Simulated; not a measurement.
# BaSm2CoO5, a composed functional: a self-consistent calculation at fixed positions

Program: an electronic-structure code (development build), plane waves with its own PAW datasets. The cell is a slab in vacuum. It was generated, and needn't be a real material.

## Input

Lengths are in Å, energies in eV and positions fractional. Keys for the starting density, mixing and convergence are left out.

```yaml
crystal:
  lattice:
    - [5.971974, 0.0, 0.0]
    - [0.136672, 3.758607, 0.0]
    - [0.0, 0.0, 22.36274904]
  atoms:
    - { symbol: Ba, position: [0.34424, 0.380285, 0.53900279], spin: 0.0 }
    - { symbol: Sm, position: [0.81724, 0.361379, 0.42885813], spin: 5.0 }
    - { symbol: Sm, position: [0.315324, 0.833128, 0.38009638], spin: 5.0 }
    - { symbol: Co, position: [0.824133, 0.888211, 0.53983691], spin: 3.0 }
    - { symbol: O, position: [0.81798, 0.386178, 0.53839895], spin: 0.0 }
    - { symbol: O, position: [0.597927, 0.918122, 0.6175293], spin: 0.0 }
    - { symbol: O, position: [0.076483, 0.917591, 0.61990362], spin: 0.0 }
    - { symbol: O, position: [0.078234, 0.869038, 0.45888375], spin: 0.0 }
    - { symbol: O, position: [0.589098, 0.860948, 0.46023636], spin: 0.0 }
kpoints:
  mp_grid: { grid: [3, 5, 1], shift: [0.5, 0.5, 0.0] }
magnetization:
  spin_polarized: true
scf:
  occupations: { method: fermi_dirac }
hamiltonian:
  pseudopotentials: { kind: paw }
  xc:
    exchange: { pbe: { weight: 1.0, kappa: 1.028, mu: 0.1539 } }
    correlation: pbesol
efield:
  axis: 3
  dipole_correction: true
basis:
  ecutwfc: 420
```

## Result

- Free energy: -30187.6118 eV per cell, -3354.1791 eV per atom (its zero depends on the PAW datasets)
- Energy extrapolated to zero smearing: -30187.2666 eV per cell
- Valence electrons: 89
- k-points at the start of the run: 8
- Spin: collinear
- Total spin moment of the cell: about 16.9 μB

Electrons near each atom are the smooth valence density's integral over a sphere (radii in Å: Ba 1.40, Sm 1.40, Co 1.39, O 0.95). The spheres may overlap, only waves up to 11 Å⁻¹ are summed, and the values aren't ionic charges. The spin moments are the program's own, from other spheres that don't overlap.

| Atom | Electrons | Spin moment, μB |
|---|---|---|
| Ba 1 | 7.33 | 0.00 |
| Sm 2 | 13.79 | 5.33 |
| Sm 3 | 13.83 | 5.43 |
| Co 4 | 16.71 | 2.13 |
| O 5 | 5.64 | 0.20 |
| O 6 | 5.25 | 1.00 |
| O 7 | 5.21 | 1.16 |
| O 8 | 5.59 | -0.05 |
| O 9 | 5.60 | -0.03 |

Long-wave Fourier components of the smooth valence density, as its integral over the cell times exp(-iG·r), in electrons:

| h k l | d, Å | Re | Im |
|---|---|---|---|
| 0 0 1 | 22.363 | -77.6 | -4.39 |
| 0 0 2 | 11.181 | 49.3 | 5.86 |
| 0 0 3 | 7.454 | -17.4 | -3.65 |
| 1 0 0 | 5.968 | 5.98 | 13.9 |
| 1 0 1 | 5.766 | -13.1 | -12.6 |
| 1 0 -1 | 5.766 | 0.05 | -18.2 |
| 0 0 4 | 5.591 | -5.34 | -0.85 |
| 1 0 2 | 5.265 | 16.9 | 14.4 |
| 1 0 -2 | 5.265 | -1.78 | 22.0 |
| 1 0 3 | 4.659 | -14.9 | -16.3 |
| 1 0 -3 | 4.659 | -0.59 | -21.5 |
| 0 0 5 | 4.473 | 13.8 | 5.65 |
| 1 0 4 | 4.080 | 8.29 | 14.3 |
| 1 0 -4 | 4.080 | 3.68 | 15.0 |

A later search on this cell and these settings reached a state 8.4 meV per atom lower, so the state above isn't the ground state. An open f shell has many self-consistent states, and a run often ends in a higher one.
